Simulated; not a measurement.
# PtTb2Si4In6, PBE: a self-consistent calculation at fixed positions

Program: an electronic-structure code (development build), plane waves with its own PAW datasets. The cell is a known structure type with other elements put in, at an estimated volume. It was generated, and needn't be a real material.

## Input

Lengths are in Å, energies in eV and positions fractional. Keys for the starting density, mixing and convergence are left out.

```yaml
crystal:
  lattice:
    - [2.304216, 3.991017, 0.0]
    - [-2.304216, 3.991017, 0.0]
    - [0.0, -2.660678, 18.744208]
  atoms:
    - { symbol: Pt, position: [0.0, 0.0, 0.0] }
    - { symbol: Tb, position: [0.43376, 0.43386, 0.30138] }
    - { symbol: Tb, position: [0.56624, 0.56614, 0.69862] }
    - { symbol: Si, position: [0.13494, 0.13494, 0.40482] }
    - { symbol: Si, position: [0.86506, 0.86506, 0.59518] }
    - { symbol: Si, position: [0.73418, 0.73408, 0.20244] }
    - { symbol: Si, position: [0.26582, 0.26592, 0.79756] }
    - { symbol: In, position: [0.81488, 0.81478, 0.44454] }
    - { symbol: In, position: [0.18512, 0.18522, 0.55546] }
    - { symbol: In, position: [0.68186, 0.68176, 0.04548] }
    - { symbol: In, position: [0.31814, 0.31824, 0.95452] }
    - { symbol: In, position: [0.0499, 0.0499, 0.1497] }
    - { symbol: In, position: [0.9501, 0.9501, 0.8503] }
kpoints:
  mp_grid: { grid: [5, 5, 1], shift: [0.0, 0.0, 0.0] }
magnetization:
  spin_polarized: false
scf:
  occupations: { method: fermi_dirac }
  lower_state_search: "off"
hamiltonian:
  pseudopotentials: { kind: paw }
  xc: pbe
basis:
  ecutwfc: 420
```

## Result

- Free energy: -68533.4794 eV per cell, -5271.8061 eV per atom (its zero depends on the PAW datasets)
- Energy extrapolated to zero smearing: -68532.5505 eV per cell
- Valence electrons: 150
- k-points at the start of the run: 13
- Spin: not polarised

Electrons near each atom are the smooth valence density's integral over a sphere (radii in Å: Pt 1.40, Tb 1.40, Si 1.40, In 1.40). The spheres may overlap, only waves up to 11 Å⁻¹ are summed, and the values aren't ionic charges.

| Atom | Electrons |
|---|---|
| Pt 1 | 17.05 |
| Tb 2 | 16.73 |
| Tb 3 | 16.73 |
| Si 4 | 3.15 |
| Si 5 | 3.15 |
| Si 6 | 3.10 |
| Si 7 | 3.10 |
| In 8 | 11.45 |
| In 9 | 11.45 |
| In 10 | 11.47 |
| In 11 | 11.47 |
| In 12 | 11.41 |
| In 13 | 11.41 |

Long-wave Fourier components of the smooth valence density, as its integral over the cell times exp(-iG·r), in electrons:

| h k l | d, Å | Re | Im |
|---|---|---|---|
| 0 0 1 | 18.744 | 17.3 | 0.00 |
| 0 0 2 | 9.372 | 17.0 | 0.00 |
| 0 0 3 | 6.248 | 21.9 | 0.00 |
| 0 0 4 | 4.686 | 16.6 | 0.00 |
| 0 1 0 | 3.981 | 7.60 | 0.00 |
| 1 0 0 | 3.981 | 7.64 | 0.00 |
| 1 1 -1 | 3.981 | 7.64 | 0.00 |
| 0 1 -1 | 3.951 | 17.8 | 0.00 |
| 1 0 -1 | 3.951 | 17.8 | 0.00 |
| 1 1 0 | 3.951 | 17.8 | 0.00 |
| 0 1 1 | 3.839 | 12.5 | 0.00 |
| 1 0 1 | 3.839 | 12.5 | 0.00 |
| 1 1 -2 | 3.839 | 12.5 | 0.00 |
| 0 1 -2 | 3.761 | 23.7 | 0.00 |

This state isn't known to be the ground state.
